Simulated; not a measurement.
# Bi2O4ClGd, a composed functional: a self-consistent calculation at fixed positions

Program: an electronic-structure code (development build), plane waves with its own PAW datasets. The cell matches entry 1526493 of the Crystallography Open Database, at 1.033 times its volume per atom.

## Input

Lengths are in Å, energies in eV and positions fractional. Keys for the starting density, mixing and convergence are left out.

```yaml
crystal:
  lattice:
    - [3.917959, 0.0, 0.0]
    - [0.0, 3.917959, 0.0]
    - [0.0, 0.0, 9.019048]
  atoms:
    - { symbol: Bi, position: [0.5, 0.5, 0.7176] }
    - { symbol: Bi, position: [0.5, 0.5, 0.2824] }
    - { symbol: O, position: [0.5, 0.0, 0.843] }
    - { symbol: O, position: [0.0, 0.5, 0.843] }
    - { symbol: O, position: [0.5, 0.0, 0.157] }
    - { symbol: O, position: [0.0, 0.5, 0.157] }
    - { symbol: Cl, position: [0.0, 0.0, 0.5] }
    - { symbol: Gd, position: [0.0, 0.0, 0.0] }
kpoints:
  mp_grid: { grid: [5, 5, 2], shift: [0.5, 0.5, 0.0] }
magnetization:
  spin_polarized: false
scf:
  occupations: { method: fermi_dirac }
  lower_state_search: standard
hamiltonian:
  pseudopotentials: { kind: paw }
  xc: { exchange: r2scan, correlation: pbe }
basis:
  ecutwfc: 500
```

## Result

- Free energy: -37520.3921 eV per cell, -4690.0490 eV per atom (its zero depends on the PAW datasets)
- Energy extrapolated to zero smearing: -37520.3231 eV per cell
- Valence electrons: 79
- k-points at the start of the run: 26 (the crystal's symmetry wasn't imposed)
- Spin: not polarised

Electrons near each atom are the smooth valence density's integral over a sphere (radii in Å: Bi 1.40, O 0.95, Cl 1.28, Gd 1.40). The spheres may overlap, only waves up to 11 Å⁻¹ are summed, and the values aren't ionic charges.

| Atom | Electrons |
|---|---|
| Bi 1 | 12.62 |
| Bi 2 | 12.62 |
| O 3 | 5.72 |
| O 4 | 5.72 |
| O 5 | 5.72 |
| O 6 | 5.72 |
| Cl 7 | 6.22 |
| Gd 8 | 15.73 |

Long-wave Fourier components of the smooth valence density, as its integral over the cell times exp(-iG·r), in electrons:

| h k l | d, Å | Re | Im |
|---|---|---|---|
| 0 0 1 | 9.019 | 17.5 | 0.00 |
| 0 0 2 | 4.510 | -9.33 | 0.00 |
| 0 1 0 | 3.918 | -2.13 | 0.00 |
| 1 0 0 | 3.918 | -2.14 | 0.00 |
| 0 1 1 | 3.594 | 11.5 | 0.00 |
| 0 1 -1 | 3.594 | 11.5 | 0.00 |
| 1 0 1 | 3.594 | 11.4 | 0.00 |
| 1 0 -1 | 3.594 | 11.4 | 0.00 |
| 0 0 3 | 3.006 | -1.97 | 0.00 |
| 0 1 2 | 2.958 | 27.9 | 0.00 |
| 0 1 -2 | 2.958 | 27.9 | 0.00 |
| 1 0 2 | 2.958 | 27.9 | 0.00 |
| 1 0 -2 | 2.958 | 27.9 | 0.00 |
| 1 1 0 | 2.770 | 9.96 | 0.00 |

This state isn't known to be the ground state.
